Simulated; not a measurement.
# Si2Cu2Gd, PBEsol: a self-consistent calculation at fixed positions

Program: an electronic-structure code (development build), plane waves with its own PAW datasets. The cell is a known structure type with other elements put in, at an estimated volume. It was generated, and needn't be a real material.

## Input

Lengths are in Å, energies in eV and positions fractional. Keys for the starting density, mixing and convergence are left out.

```yaml
crystal:
  lattice:
    - [0.0, 3.930259, 0.0]
    - [3.930259, 0.0, 0.0]
    - [1.965129, 1.965129, -5.069759]
  atoms:
    - { symbol: Si, position: [0.375, 0.375, 0.25] }
    - { symbol: Si, position: [0.625, 0.625, 0.75] }
    - { symbol: Cu, position: [0.75, 0.25, 0.5] }
    - { symbol: Cu, position: [0.25, 0.75, 0.5] }
    - { symbol: Gd, position: [0.0, 0.0, 0.0] }
kpoints:
  mp_grid: { grid: [5, 5, 4], shift: [0.0, 0.0, 0.5] }
magnetization:
  spin_polarized: false
scf:
  occupations: { method: methfessel_paxton, width: 0.2623 }
  lower_state_search: "off"
hamiltonian:
  pseudopotentials: { kind: paw }
  xc: pbesol
basis:
  ecutwfc: 420
```

## Result

- Free energy: -23644.2321 eV per cell, -4728.8464 eV per atom (its zero depends on the PAW datasets)
- Energy extrapolated to zero smearing: -23644.1440 eV per cell
- Valence electrons: 64
- k-points at the start of the run: 30
- Spin: not polarised

Electrons near each atom are the smooth valence density's integral over a sphere (radii in Å: Si 1.40, Cu 1.40, Gd 1.40). The spheres may overlap, only waves up to 11 Å⁻¹ are summed, and the values aren't ionic charges.

| Atom | Electrons |
|---|---|
| Si 1 | 3.62 |
| Si 2 | 3.62 |
| Cu 3 | 18.93 |
| Cu 4 | 18.93 |
| Gd 5 | 15.92 |

Long-wave Fourier components of the smooth valence density, as its integral over the cell times exp(-iG·r), in electrons:

| h k l | d, Å | Re | Im |
|---|---|---|---|
| 0 0 1 | 5.070 | -19.8 | 0.00 |
| 0 1 0 | 3.665 | 9.81 | 0.00 |
| 1 0 0 | 3.665 | 9.81 | 0.00 |
| 0 1 1 | 3.665 | 9.81 | 0.00 |
| 1 0 1 | 3.665 | 9.81 | 0.00 |
| 1 -1 0 | 2.779 | -16.6 | 0.00 |
| 1 1 1 | 2.779 | -16.6 | 0.00 |
| 0 1 2 | 2.563 | 9.89 | 0.00 |
| 0 1 -1 | 2.563 | 9.89 | 0.00 |
| 1 0 2 | 2.563 | 9.89 | 0.00 |
| 1 0 -1 | 2.563 | 9.89 | 0.00 |
| 0 0 2 | 2.535 | 34.3 | 0.00 |
| 1 1 0 | 2.437 | 34.5 | 0.00 |
| 1 1 2 | 2.437 | 34.5 | 0.00 |

This state isn't known to be the ground state.
